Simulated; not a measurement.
# F6TiRb2K, a composed functional: a self-consistent calculation at fixed positions

Program: an electronic-structure code (development build), plane waves with its own PAW datasets. The cell matches entry 1540114 of the Crystallography Open Database, at 0.997 times its volume per atom.

## Input

Lengths are in Å, energies in eV and positions fractional. Keys for the starting density, mixing and convergence are left out.

```yaml
crystal:
  lattice:
    - [0.0, 4.449755, 4.449755]
    - [4.449755, 0.0, 4.449755]
    - [4.449755, 4.449755, 0.0]
  atoms:
    - { symbol: F, position: [0.7807, 0.2193, 0.2193] }
    - { symbol: F, position: [0.2193, 0.7807, 0.2193] }
    - { symbol: F, position: [0.2193, 0.7807, 0.7807] }
    - { symbol: F, position: [0.7807, 0.2193, 0.7807] }
    - { symbol: F, position: [0.2193, 0.2193, 0.7807] }
    - { symbol: F, position: [0.7807, 0.7807, 0.2193] }
    - { symbol: Ti, position: [0.0, 0.0, 0.0] }
    - { symbol: Rb, position: [0.25, 0.25, 0.25] }
    - { symbol: Rb, position: [0.75, 0.75, 0.75] }
    - { symbol: K, position: [0.5, 0.5, 0.5] }
kpoints:
  mp_grid: { grid: [4, 4, 4], shift: [0.0, 0.0, 0.0] }
magnetization:
  spin_polarized: false
scf:
  occupations: { method: cold, width: 0.0604 }
  lower_state_search: "off"
hamiltonian:
  pseudopotentials: { kind: paw }
  xc:
    exchange: { pbe: { weight: 1.0, kappa: 1.207, mu: 0.2344 } }
    correlation: pbe
basis:
  ecutwfc: 420
```

## Result

- Free energy: -15494.6207 eV per cell, -1549.4621 eV per atom (its zero depends on the PAW datasets)
- Energy extrapolated to zero smearing: -15494.6104 eV per cell
- Valence electrons: 81
- k-points at the start of the run: 8
- Spin: not polarised

Electrons near each atom are the smooth valence density's integral over a sphere (radii in Å: F 0.96, Ti 1.40, Rb 1.40, K 1.40). The spheres may overlap, only waves up to 11 Å⁻¹ are summed, and the values aren't ionic charges.

| Atom | Electrons |
|---|---|
| F 1 | 6.74 |
| F 2 | 6.74 |
| F 3 | 6.74 |
| F 4 | 6.74 |
| F 5 | 6.74 |
| F 6 | 6.74 |
| Ti 7 | 11.84 |
| Rb 8 | 7.46 |
| Rb 9 | 7.46 |
| K 10 | 7.95 |

Long-wave Fourier components of the smooth valence density, as its integral over the cell times exp(-iG·r), in electrons:

| h k l | d, Å | Re | Im |
|---|---|---|---|
| 0 0 1 | 5.138 | 10.1 | 0.00 |
| 0 1 0 | 5.138 | 10.1 | 0.00 |
| 1 0 0 | 5.138 | 10.1 | 0.00 |
| 1 1 1 | 5.138 | 10.1 | 0.00 |
| 0 1 1 | 4.450 | 17.4 | 0.00 |
| 1 0 1 | 4.450 | 17.4 | 0.00 |
| 1 1 0 | 4.450 | 17.4 | 0.00 |
| 0 1 -1 | 3.147 | 11.9 | 0.00 |
| 1 0 -1 | 3.147 | 11.9 | 0.00 |
| 1 1 2 | 3.147 | 11.9 | 0.00 |
| 1 2 1 | 3.147 | 11.9 | 0.00 |
| 1 -1 0 | 3.147 | 11.9 | 0.00 |
| 2 1 1 | 3.147 | 11.9 | 0.00 |
| 0 1 2 | 2.683 | 0.36 | 0.00 |

This state isn't known to be the ground state.
